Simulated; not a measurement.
# Cd3Br, PBE with spin-orbit coupling: a self-consistent calculation at fixed positions

Program: an electronic-structure code (development build), plane waves with its own PAW datasets. The cell is a known structure type with other elements put in, at an estimated volume, with no exact symmetry. It was generated, and needn't be a real material.

## Input

Lengths are in Å, energies in eV and positions fractional. Keys for the starting density, mixing and convergence are left out.

```yaml
crystal:
  lattice:
    - [4.5111504, 0.01086445, 0.00823283]
    - [0.01086445, 4.52322563, 0.00931674]
    - [0.00823283, 0.00931674, 4.52500575]
  atoms:
    - { symbol: Cd, position: [0.989778, 0.491929, 0.499703] }
    - { symbol: Cd, position: [0.50216, 0.991314, 0.499041] }
    - { symbol: Cd, position: [0.503927, 0.500482, 0.983926] }
    - { symbol: Br, position: [0.007333, 0.001706, 0.993856] }
kpoints:
  mp_grid: { grid: [4, 4, 4], shift: [0.5, 0.0, 0.0] }
magnetization:
  noncollinear: true
  spin_orbit: true
scf:
  occupations: { method: methfessel_paxton, width: 0.0485 }
hamiltonian:
  pseudopotentials: { kind: paw_fr }
  xc: pbe
basis:
  ecutwfc: 420
```

## Result

- Free energy: -27554.7482 eV per cell, -6888.6871 eV per atom (its zero depends on the PAW datasets)
- Energy extrapolated to zero smearing: -27554.7480 eV per cell
- Valence electrons: 67
- k-points at the start of the run: 32
- Spin: spinor wavefunctions, with every site's spin moment under 0.01 μB

Electrons near each atom are the smooth valence density's integral over a sphere (radii in Å: Cd 1.40, Br 1.40). The spheres may overlap, only waves up to 11 Å⁻¹ are summed, and the values aren't ionic charges.

| Atom | Electrons |
|---|---|
| Cd 1 | 18.64 |
| Cd 2 | 18.68 |
| Cd 3 | 18.68 |
| Br 4 | 6.05 |

Long-wave Fourier components of the smooth valence density, as its integral over the cell times exp(-iG·r), in electrons:

| h k l | d, Å | Re | Im |
|---|---|---|---|
| 0 0 1 | 4.525 | -11.9 | 1.71 |
| 0 1 0 | 4.523 | -11.8 | 0.07 |
| 1 0 0 | 4.511 | -11.9 | 1.48 |
| 0 1 1 | 3.206 | -10.7 | -1.40 |
| 1 1 0 | 3.202 | -10.7 | -2.76 |
| 1 0 1 | 3.200 | -10.7 | -2.13 |
| 0 1 -1 | 3.192 | -10.7 | 1.30 |
| 1 0 -1 | 3.189 | -10.6 | 0.34 |
| 1 -1 0 | 3.186 | -10.7 | 0.34 |
| 1 1 1 | 2.620 | 38.5 | 2.83 |
| 1 1 -1 | 2.607 | 38.2 | 0.03 |
| 1 -1 -1 | 2.606 | 38.3 | -2.39 |
| 1 -1 1 | 2.605 | 38.3 | 0.40 |
| 0 0 2 | 2.263 | 33.0 | 2.40 |

This state isn't known to be the ground state.
